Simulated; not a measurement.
# Ni4Hg4, PBE: a self-consistent calculation at fixed positions

Program: an electronic-structure code (development build), plane waves with its own PAW datasets. The cell is strained, with displaced atoms. It was generated, and needn't be a real material.

## Input

Lengths are in Å, energies in eV and positions fractional. Keys for the starting density, mixing and convergence are left out.

```yaml
crystal:
  lattice:
    - [5.979754, 2.954411, -0.020841]
    - [-0.110939, 6.1307, -0.0688]
    - [0.007131, -0.036186, 3.228711]
  atoms:
    - { symbol: Ni, position: [0.253889, 0.11593, 0.503826] }
    - { symbol: Ni, position: [0.26701, 0.61119, 0.492121] }
    - { symbol: Ni, position: [0.756608, 0.376701, 0.506399] }
    - { symbol: Ni, position: [0.752822, 0.868586, 0.510796] }
    - { symbol: Hg, position: [0.003709, 0.000611, 0.007177] }
    - { symbol: Hg, position: [0.993294, 0.505421, 0.003391] }
    - { symbol: Hg, position: [0.51067, 0.237864, 0.01376] }
    - { symbol: Hg, position: [0.51212, 0.744697, 0.996976] }
kpoints:
  mp_grid: { grid: [3, 3, 6], shift: [0.5, 0.0, 0.5] }
magnetization:
  spin_polarized: false
scf:
  occupations: { method: fermi_dirac, width: 0.064 }
  lower_state_search: "off"
hamiltonian:
  pseudopotentials: { kind: paw }
  xc: pbe
basis:
  ecutwfc: 420
```

## Result

- Free energy: -78610.7831 eV per cell, -9826.3479 eV per atom (its zero depends on the PAW datasets)
- Energy extrapolated to zero smearing: -78610.7454 eV per cell
- Valence electrons: 152
- k-points at the start of the run: 27
- Spin: not polarised

Electrons near each atom are the smooth valence density's integral over a sphere (radii in Å: Ni 1.38, Hg 1.40). The spheres may overlap, only waves up to 11 Å⁻¹ are summed, and the values aren't ionic charges.

| Atom | Electrons |
|---|---|
| Ni 1 | 17.60 |
| Ni 2 | 17.56 |
| Ni 3 | 17.67 |
| Ni 4 | 17.69 |
| Hg 5 | 18.78 |
| Hg 6 | 18.81 |
| Hg 7 | 18.80 |
| Hg 8 | 18.84 |

Long-wave Fourier components of the smooth valence density, as its integral over the cell times exp(-iG·r), in electrons:

| h k l | d, Å | Re | Im |
|---|---|---|---|
| 1 0 0 | 6.032 | -1.13 | 2.92 |
| 0 1 0 | 5.545 | -0.18 | 0.77 |
| 1 1 0 | 5.384 | -1.16 | -2.04 |
| 1 -1 0 | 3.420 | 1.14 | -0.57 |
| 2 1 0 | 3.307 | 0.33 | -3.75 |
| 0 0 1 | 3.228 | -3.54 | -0.61 |
| 1 2 0 | 3.063 | -4.22 | -1.92 |
| 2 0 0 | 3.016 | -4.48 | 2.09 |
| 1 0 1 | 2.851 | -0.69 | 1.98 |
| 1 0 -1 | 2.842 | 2.76 | 1.76 |
| 0 1 -1 | 2.817 | 2.14 | -0.33 |
| 1 1 -1 | 2.791 | -2.09 | 2.02 |
| 0 2 0 | 2.772 | 3.12 | -3.18 |
| 0 1 1 | 2.764 | 0.36 | 0.87 |

This state isn't known to be the ground state.
